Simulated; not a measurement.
# Al5Ni5Cu3Ga3, PBE: a self-consistent calculation at fixed positions

Program: an electronic-structure code (development build), plane waves with its own PAW datasets. The cell is a stack of two films. It was generated, and needn't be a real material.

## Input

Lengths are in Å, energies in eV and positions fractional. Keys for the starting density, mixing and convergence are left out.

```yaml
crystal:
  lattice:
    - [2.955696, -0.01099, 0.001002]
    - [-0.01099, 2.948079, -0.0064]
    - [0.0082, -0.052361, 24.175356]
  atoms:
    - { symbol: Al, position: [0.489298, 0.37986, 0.091554] }
    - { symbol: Al, position: [0.441152, 0.408361, 0.201708] }
    - { symbol: Al, position: [0.473732, 0.369529, 0.319468] }
    - { symbol: Al, position: [0.411007, 0.380612, 0.444418] }
    - { symbol: Al, position: [0.45646, 0.360971, 0.551194] }
    - { symbol: Ni, position: [0.959134, 0.897895, 0.036219] }
    - { symbol: Ni, position: [0.926675, 0.89787, 0.149983] }
    - { symbol: Ni, position: [0.88794, 0.942429, 0.26284] }
    - { symbol: Ni, position: [0.926683, 0.847126, 0.379734] }
    - { symbol: Ni, position: [0.956865, 0.884405, 0.499195] }
    - { symbol: Cu, position: [0.456281, 0.204745, 0.702282] }
    - { symbol: Cu, position: [0.458993, 0.208099, 0.824829] }
    - { symbol: Cu, position: [0.529123, 0.206862, 0.951415] }
    - { symbol: Ga, position: [0.020204, 0.679124, 0.633473] }
    - { symbol: Ga, position: [0.021218, 0.668928, 0.762839] }
    - { symbol: Ga, position: [0.971616, 0.676465, 0.881459] }
kpoints:
  mp_grid: { grid: [6, 6, 1], shift: [0.5, 0.5, 0.0] }
magnetization:
  spin_polarized: false
scf:
  occupations: { method: fermi_dirac }
  lower_state_search: "off"
hamiltonian:
  pseudopotentials: { kind: paw }
  xc: pbe
basis:
  ecutwfc: 420
```

## Result

- Free energy: -63114.8127 eV per cell, -3944.6758 eV per atom (its zero depends on the PAW datasets)
- Energy extrapolated to zero smearing: -63114.7105 eV per cell
- Valence electrons: 201
- k-points at the start of the run: 18
- Spin: not polarised

Electrons near each atom are the smooth valence density's integral over a sphere (radii in Å: Al 1.40, Ni 1.38, Cu 1.40, Ga 1.40). The spheres may overlap, only waves up to 11 Å⁻¹ are summed, and the values aren't ionic charges.

| Atom | Electrons |
|---|---|
| Al 1 | 2.54 |
| Al 2 | 2.61 |
| Al 3 | 2.54 |
| Al 4 | 2.52 |
| Al 5 | 2.46 |
| Ni 6 | 17.60 |
| Ni 7 | 18.04 |
| Ni 8 | 17.94 |
| Ni 9 | 17.79 |
| Ni 10 | 18.08 |
| Cu 11 | 18.74 |
| Cu 12 | 18.94 |
| Cu 13 | 18.38 |
| Ga 14 | 12.14 |
| Ga 15 | 12.36 |
| Ga 16 | 12.29 |

Long-wave Fourier components of the smooth valence density, as its integral over the cell times exp(-iG·r), in electrons:

| h k l | d, Å | Re | Im |
|---|---|---|---|
| 0 0 1 | 24.175 | 15.1 | 15.9 |
| 0 0 2 | 12.088 | -10.8 | 11.5 |
| 0 0 3 | 8.058 | -0.74 | -8.23 |
| 0 0 4 | 6.044 | 7.84 | 8.94 |
| 0 0 5 | 4.835 | -7.18 | -2.96 |
| 0 0 6 | 4.029 | 20.1 | -4.11 |
| 0 0 7 | 3.454 | -3.38 | 19.7 |
| 0 0 8 | 3.022 | 27.2 | -20.6 |
| 1 0 0 | 2.956 | 43.0 | 21.5 |
| 0 1 0 | 2.948 | 49.8 | 21.7 |
| 1 0 1 | 2.934 | 8.60 | -36.3 |
| 1 0 -1 | 2.934 | -42.4 | 41.0 |
| 0 1 -1 | 2.928 | -26.6 | 11.1 |
| 0 1 1 | 2.925 | 34.4 | -48.5 |

This state isn't known to be the ground state.
